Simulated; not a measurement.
# Si3Ni2, HSE06: a self-consistent calculation at fixed positions

Program: an electronic-structure code (development build), plane waves with its own PAW datasets. The cell is a known structure type with other elements put in, at an estimated volume. It was generated, and needn't be a real material.

## Input

Lengths are in Å, energies in eV and positions fractional. Keys for the starting density, mixing and convergence are left out.

```yaml
crystal:
  lattice:
    - [1.964664, 3.402895, 0.0]
    - [-1.964664, 3.402895, 0.0]
    - [0.0, 0.0, 4.742602]
  atoms:
    - { symbol: Si, position: [0.0, 0.0, 0.0] }
    - { symbol: Si, position: [0.3333, 0.3334, 0.641] }
    - { symbol: Si, position: [0.6667, 0.6666, 0.359] }
    - { symbol: Ni, position: [0.3333, 0.3334, 0.135], spin: 2.0 }
    - { symbol: Ni, position: [0.6667, 0.6666, 0.865], spin: 2.0 }
kpoints:
  mp_grid: { grid: [5, 5, 4], shift: [0, 0, 0] }
magnetization:
  spin_polarized: true
scf:
  occupations: { method: fermi_dirac, width: 0.0384 }
hamiltonian:
  pseudopotentials: { kind: paw }
  xc: hse06
basis:
  ecutwfc: 420
```

## Result

- Free energy: -13585.1075 eV per cell, -2717.0215 eV per atom (its zero depends on the PAW datasets)
- Energy extrapolated to zero smearing: -13585.1034 eV per cell
- Valence electrons: 48
- k-points at the start of the run: 33
- Spin: collinear, with every site's spin moment under 0.01 μB

Electrons near each atom are the smooth valence density's integral over a sphere (radii in Å: Si 1.40, Ni 1.38). The spheres may overlap, only waves up to 11 Å⁻¹ are summed, and the values aren't ionic charges.

| Atom | Electrons |
|---|---|
| Si 1 | 3.64 |
| Si 2 | 3.52 |
| Si 3 | 3.52 |
| Ni 4 | 18.38 |
| Ni 5 | 18.38 |

Long-wave Fourier components of the smooth valence density, as its integral over the cell times exp(-iG·r), in electrons:

| h k l | d, Å | Re | Im |
|---|---|---|---|
| 0 0 1 | 4.743 | 20.5 | 0.00 |
| 0 1 0 | 3.403 | -14.5 | 0.00 |
| 1 0 0 | 3.403 | -14.4 | 0.00 |
| 1 1 0 | 3.403 | -14.4 | 0.00 |
| 0 1 1 | 2.765 | -23.4 | 0.00 |
| 0 1 -1 | 2.765 | 8.63 | 0.00 |
| 1 0 1 | 2.765 | -23.4 | 0.00 |
| 1 0 -1 | 2.765 | 8.65 | 0.00 |
| 1 1 1 | 2.765 | 8.65 | 0.00 |
| 1 1 -1 | 2.765 | -23.4 | 0.00 |
| 0 0 2 | 2.371 | -2.73 | 0.00 |
| 1 2 0 | 1.965 | 20.6 | 0.00 |
| 1 -1 0 | 1.965 | 20.6 | 0.00 |
| 2 1 0 | 1.965 | 20.6 | 0.00 |

This state isn't known to be the ground state.
